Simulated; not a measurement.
# O6F2K6C2, PBE: a self-consistent calculation at fixed positions

Program: an electronic-structure code (development build), plane waves with its own PAW datasets. The cell is strained, with displaced atoms. It was generated, and needn't be a real material.

## Input

Lengths are in Å, energies in eV and positions fractional. Keys for the starting density, mixing and convergence are left out.

```yaml
crystal:
  lattice:
    - [3.706301, 2.140214, 5.457113]
    - [-3.705333, 2.140121, 5.456492]
    - [0.000403, -4.278859, 5.456224]
  atoms:
    - { symbol: O, position: [0.920893, 0.740406, 0.567201] }
    - { symbol: O, position: [0.573098, 0.9095, 0.77058] }
    - { symbol: O, position: [0.760572, 0.55826, 0.919542] }
    - { symbol: O, position: [0.072935, 0.245749, 0.413797] }
    - { symbol: O, position: [0.392812, 0.098015, 0.261529] }
    - { symbol: O, position: [0.238616, 0.416103, 0.085756] }
    - { symbol: F, position: [0.97116, 0.016101, 0.014848] }
    - { symbol: F, position: [0.516951, 0.489279, 0.487111] }
    - { symbol: K, position: [0.318402, 0.750508, 0.185115] }
    - { symbol: K, position: [0.198777, 0.332109, 0.721725] }
    - { symbol: K, position: [0.741594, 0.18591, 0.317653] }
    - { symbol: K, position: [0.660971, 0.262824, 0.820794] }
    - { symbol: K, position: [0.839075, 0.687958, 0.247715] }
    - { symbol: K, position: [0.253516, 0.825403, 0.657817] }
    - { symbol: C, position: [0.746829, 0.729446, 0.750633] }
    - { symbol: C, position: [0.263407, 0.267765, 0.253246] }
kpoints:
  mp_grid: { grid: [3, 3, 3], shift: [0.0, 0.0, 0.0] }
magnetization:
  spin_polarized: false
scf:
  occupations: { method: fermi_dirac }
  lower_state_search: "off"
hamiltonian:
  pseudopotentials: { kind: paw }
  xc: pbe
basis:
  ecutwfc: 420
```

## Result

- Free energy: -14758.5163 eV per cell, -922.4073 eV per atom (its zero depends on the PAW datasets)
- Energy extrapolated to zero smearing: -14758.5163 eV per cell
- Valence electrons: 112
- k-points at the start of the run: 14
- Spin: not polarised

Electrons near each atom are the smooth valence density's integral over a sphere (radii in Å: O 0.95, F 0.96, K 1.40, C 1.06). The spheres may overlap, only waves up to 11 Å⁻¹ are summed, and the values aren't ionic charges.

| Atom | Electrons |
|---|---|
| O 1 | 5.89 |
| O 2 | 5.89 |
| O 3 | 5.98 |
| O 4 | 5.92 |
| O 5 | 6.25 |
| O 6 | 6.11 |
| F 7 | 6.71 |
| F 8 | 6.72 |
| K 9 | 7.87 |
| K 10 | 7.88 |
| K 11 | 7.91 |
| K 12 | 7.88 |
| K 13 | 7.90 |
| K 14 | 7.86 |
| C 15 | 5.81 |
| C 16 | 7.02 |

Long-wave Fourier components of the smooth valence density, as the integral over the cell of the density times exp(-iG·r), in electrons:

| h k l | d, Å | Re | Im |
|---|---|---|---|
| 1 0 0 | 5.976 | -0.23 | -0.02 |
| 0 0 1 | 5.976 | -2.20 | -2.79 |
| 0 1 0 | 5.976 | -2.53 | -2.10 |
| 1 1 1 | 5.457 | 1.54 | -0.44 |
| 1 1 0 | 5.051 | -3.25 | 1.22 |
| 1 0 1 | 5.051 | -4.33 | 0.00 |
| 0 1 1 | 5.050 | -3.23 | -1.60 |
| 1 0 -1 | 3.706 | 7.43 | 5.48 |
| 0 1 -1 | 3.706 | 7.73 | 0.93 |
| 1 -1 0 | 3.706 | 7.04 | -2.47 |
| 2 1 1 | 3.451 | 27.9 | 4.31 |
| 1 2 1 | 3.451 | 26.3 | 2.75 |
| 1 1 2 | 3.450 | 26.6 | -1.27 |
| 1 1 -1 | 3.150 | -1.08 | 1.75 |

This state isn't known to be the ground state.
